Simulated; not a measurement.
# LiBr3, PBE: a self-consistent calculation at fixed positions

Program: an electronic-structure code (development build), plane waves with its own PAW datasets. The cell is a known structure type with other elements put in, at an estimated volume. It was generated, and needn't be a real material.

## Input

Lengths are in Å, energies in eV and positions fractional. Keys for the starting density, mixing and convergence are left out.

```yaml
crystal:
  lattice:
    - [-2.220757, 3.586817, 3.780306]
    - [4.441514, 0.0, 0.0]
    - [2.220757, 3.586817, -3.780306]
  atoms:
    - { symbol: Li, position: [0.5139, 0.5139, 0.4861] }
    - { symbol: Br, position: [0.0221, 0.0221, 0.9779] }
    - { symbol: Br, position: [0.1024, 0.8721, 0.3582] }
    - { symbol: Br, position: [0.6418, 0.8721, 0.8976] }
kpoints:
  mp_grid: { grid: [4, 5, 4], shift: [0.5, 0.0, 0.5] }
magnetization:
  spin_polarized: false
scf:
  occupations: { method: gaussian, width: 0.0639 }
  lower_state_search: "off"
hamiltonian:
  pseudopotentials: { kind: paw }
  xc: pbe
basis:
  ecutwfc: 420
```

## Result

- Free energy: -8548.7810 eV per cell, -2137.1953 eV per atom (its zero depends on the PAW datasets)
- Energy extrapolated to zero smearing: -8548.7788 eV per cell
- Valence electrons: 24
- k-points at the start of the run: 26
- Spin: not polarised

Electrons near each atom are the smooth valence density's integral over a sphere (radii in Å: Li 1.40, Br 1.40). The spheres may overlap, only waves up to 11 Å⁻¹ are summed, and the values aren't ionic charges.

| Atom | Electrons |
|---|---|
| Li 1 | 2.22 |
| Br 2 | 7.00 |
| Br 3 | 6.53 |
| Br 4 | 6.53 |

Long-wave Fourier components of the smooth valence density, as its integral over the cell times exp(-iG·r), in electrons:

| h k l | d, Å | Re | Im |
|---|---|---|---|
| 0 0 1 | 5.204 | 3.68 | -0.27 |
| 1 0 0 | 5.204 | 3.68 | 0.27 |
| 0 1 0 | 3.830 | 7.55 | 5.46 |
| 1 -1 -1 | 3.830 | 7.55 | 5.46 |
| 1 0 -1 | 3.780 | 5.22 | 6.62 |
| 0 1 1 | 3.776 | 6.76 | 0.00 |
| 1 -1 0 | 3.776 | 6.76 | 0.00 |
| 1 0 1 | 3.587 | -1.60 | 0.00 |
| 0 1 -1 | 2.672 | 3.68 | -0.35 |
| 1 1 0 | 2.672 | 3.68 | -0.35 |
| 1 -1 -2 | 2.672 | 3.68 | -0.35 |
| 2 -1 -1 | 2.672 | 3.68 | -0.35 |
| 0 1 2 | 2.618 | -2.43 | 3.01 |
| 1 -1 1 | 2.618 | -2.43 | 3.01 |

This state isn't known to be the ground state.
